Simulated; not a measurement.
# Ta4Ge8, PBE: a self-consistent calculation at fixed positions

Program: an electronic-structure code (development build), plane waves with its own PAW datasets. The cell is a known structure type with other elements put in, then strained and with its atoms displaced. It was generated, and needn't be a real material.

## Input

Lengths are in Å, energies in eV and positions fractional. Keys for the starting density, mixing and convergence are left out.

```yaml
crystal:
  lattice:
    - [0.037529, 5.293477, -0.055405]
    - [-0.022151, -2.741133, 8.839313]
    - [4.632398, 2.679416, -0.029433]
  atoms:
    - { symbol: Ta, position: [0.12479, 0.250903, 0.022252] }
    - { symbol: Ta, position: [0.869931, 0.755546, 0.011762] }
    - { symbol: Ta, position: [0.129161, 0.255218, 0.512212] }
    - { symbol: Ta, position: [0.367503, 0.745512, 0.511061] }
    - { symbol: Ge, position: [0.824886, 0.001467, 0.338689] }
    - { symbol: Ge, position: [0.174847, 0.004212, 0.676516] }
    - { symbol: Ge, position: [0.404503, 0.500809, 0.176611] }
    - { symbol: Ge, position: [0.094689, 0.501742, 0.837819] }
    - { symbol: Ge, position: [0.432408, 0.834567, 0.983988] }
    - { symbol: Ge, position: [0.564808, 0.161779, 0.021255] }
    - { symbol: Ge, position: [0.811067, 0.66649, 0.517008] }
    - { symbol: Ge, position: [0.683742, 0.32971, 0.498942] }
kpoints:
  mp_grid: { grid: [4, 2, 4], shift: [0.5, 0.0, 0.0] }
magnetization:
  spin_polarized: false
scf:
  occupations: { method: fermi_dirac }
  lower_state_search: "off"
hamiltonian:
  pseudopotentials: { kind: paw }
  xc: pbe
basis:
  ecutwfc: 420
```

## Result

- Free energy: -74088.7188 eV per cell, -6174.0599 eV per atom (its zero depends on the PAW datasets)
- Energy extrapolated to zero smearing: -74088.6335 eV per cell
- Valence electrons: 164
- k-points at the start of the run: 16
- Spin: not polarised

Electrons near each atom are the smooth valence density's integral over a sphere (radii in Å: Ta 1.40, Ge 1.40). The spheres may overlap, only waves up to 11 Å⁻¹ are summed, and the values aren't ionic charges.

| Atom | Electrons |
|---|---|
| Ta 1 | 11.52 |
| Ta 2 | 11.48 |
| Ta 3 | 11.48 |
| Ta 4 | 11.52 |
| Ge 5 | 13.05 |
| Ge 6 | 13.02 |
| Ge 7 | 13.08 |
| Ge 8 | 13.03 |
| Ge 9 | 12.97 |
| Ge 10 | 12.95 |
| Ge 11 | 12.94 |
| Ge 12 | 13.00 |

Long-wave Fourier components of the smooth valence density, as its integral over the cell times exp(-iG·r), in electrons:

| h k l | d, Å | Re | Im |
|---|---|---|---|
| 0 1 0 | 8.810 | 0.31 | -0.27 |
| 0 0 1 | 4.613 | -0.20 | 0.17 |
| 1 -1 1 | 4.489 | 6.11 | -5.54 |
| 1 0 1 | 4.448 | 6.06 | 1.82 |
| 1 -1 0 | 4.436 | 5.14 | 8.55 |
| 0 2 0 | 4.405 | -13.7 | -0.87 |
| 1 0 0 | 4.398 | 2.16 | -5.31 |
| 0 1 -1 | 4.088 | 5.22 | 0.49 |
| 0 1 1 | 4.086 | -2.26 | 0.85 |
| 1 -2 1 | 3.664 | -0.28 | 0.86 |
| 1 -2 0 | 3.635 | 0.65 | -4.15 |
| 1 1 1 | 3.598 | 0.34 | 2.69 |
| 1 1 0 | 3.572 | -4.25 | -1.07 |
| 0 2 -1 | 3.187 | 1.71 | 0.60 |

This state isn't known to be the ground state.
